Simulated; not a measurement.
# Re8Sc4, a composed functional: a self-consistent calculation at fixed positions

Program: an electronic-structure code (development build), plane waves with its own PAW datasets. The cell matches entry 1522214 of the Crystallography Open Database, at 0.994 times its volume per atom.

## Input

Lengths are in Å, energies in eV and positions fractional. Keys for the starting density, mixing and convergence are left out.

```yaml
crystal:
  lattice:
    - [5.26086668, 0.0, 0.0]
    - [-2.63043334, 4.55604429, 0.0]
    - [0.0, 0.0, 8.57548217]
  atoms:
    - { symbol: Re, position: [0.0, 0.0, 0.0] }
    - { symbol: Re, position: [0.0, 0.0, 0.5] }
    - { symbol: Sc, position: [0.3333, 0.6667, 0.063] }
    - { symbol: Sc, position: [0.6666, 0.3333, 0.563] }
    - { symbol: Sc, position: [0.3333, 0.6667, 0.437] }
    - { symbol: Sc, position: [0.6667, 0.3334, 0.937] }
    - { symbol: Re, position: [0.833, 0.666, 0.25] }
    - { symbol: Re, position: [0.167, 0.833, 0.75] }
    - { symbol: Re, position: [0.334, 0.167, 0.25] }
    - { symbol: Re, position: [0.167, 0.334, 0.75] }
    - { symbol: Re, position: [0.833, 0.167, 0.25] }
    - { symbol: Re, position: [0.666, 0.833, 0.75] }
kpoints:
  mp_grid: { grid: [4, 4, 2], shift: [0.0, 0.0, 0.5] }
magnetization:
  spin_polarized: false
scf:
  occupations: { method: fermi_dirac }
  lower_state_search: "off"
hamiltonian:
  pseudopotentials: { kind: paw }
  xc: { exchange: r2scan, correlation: pbe }
basis:
  ecutwfc: 500
```

## Result

- Free energy: -95595.5867 eV per cell, -7966.2989 eV per atom (its zero depends on the PAW datasets)
- Energy extrapolated to zero smearing: -95595.4721 eV per cell
- Valence electrons: 164
- k-points at the start of the run: 10
- Spin: not polarised

Electrons near each atom are the smooth valence density's integral over a sphere (radii in Å: Re 1.40, Sc 1.40). The spheres may overlap, only waves up to 11 Å⁻¹ are summed, and the values aren't ionic charges.

| Atom | Electrons |
|---|---|
| Re 1 | 13.92 |
| Re 2 | 13.92 |
| Sc 3 | 9.57 |
| Sc 4 | 9.57 |
| Sc 5 | 9.57 |
| Sc 6 | 9.57 |
| Re 7 | 13.92 |
| Re 8 | 13.92 |
| Re 9 | 13.92 |
| Re 10 | 13.92 |
| Re 11 | 13.92 |
| Re 12 | 13.92 |

Long-wave Fourier components of the smooth valence density, as its integral over the cell times exp(-iG·r), in electrons:

| h k l | d, Å | Re | Im |
|---|---|---|---|
| 0 1 0 | 4.556 | 17.3 | 0.00 |
| 1 0 0 | 4.556 | 17.3 | 0.00 |
| 1 -1 0 | 4.556 | 17.3 | -0.01 |
| 0 0 2 | 4.288 | -21.3 | 0.00 |
| 0 1 1 | 4.024 | -8.00 | 0.00 |
| 0 1 -1 | 4.024 | 7.99 | 0.00 |
| 1 0 1 | 4.024 | 8.00 | 0.00 |
| 1 0 -1 | 4.024 | -7.99 | 0.00 |
| 1 -1 1 | 4.024 | -8.00 | 0.00 |
| 1 -1 -1 | 4.024 | 8.00 | 0.00 |
| 0 1 2 | 3.122 | -0.39 | 0.00 |
| 0 1 -2 | 3.122 | -0.38 | 0.00 |
| 1 0 2 | 3.122 | -0.39 | 0.00 |
| 1 0 -2 | 3.122 | -0.38 | 0.00 |

This state isn't known to be the ground state.
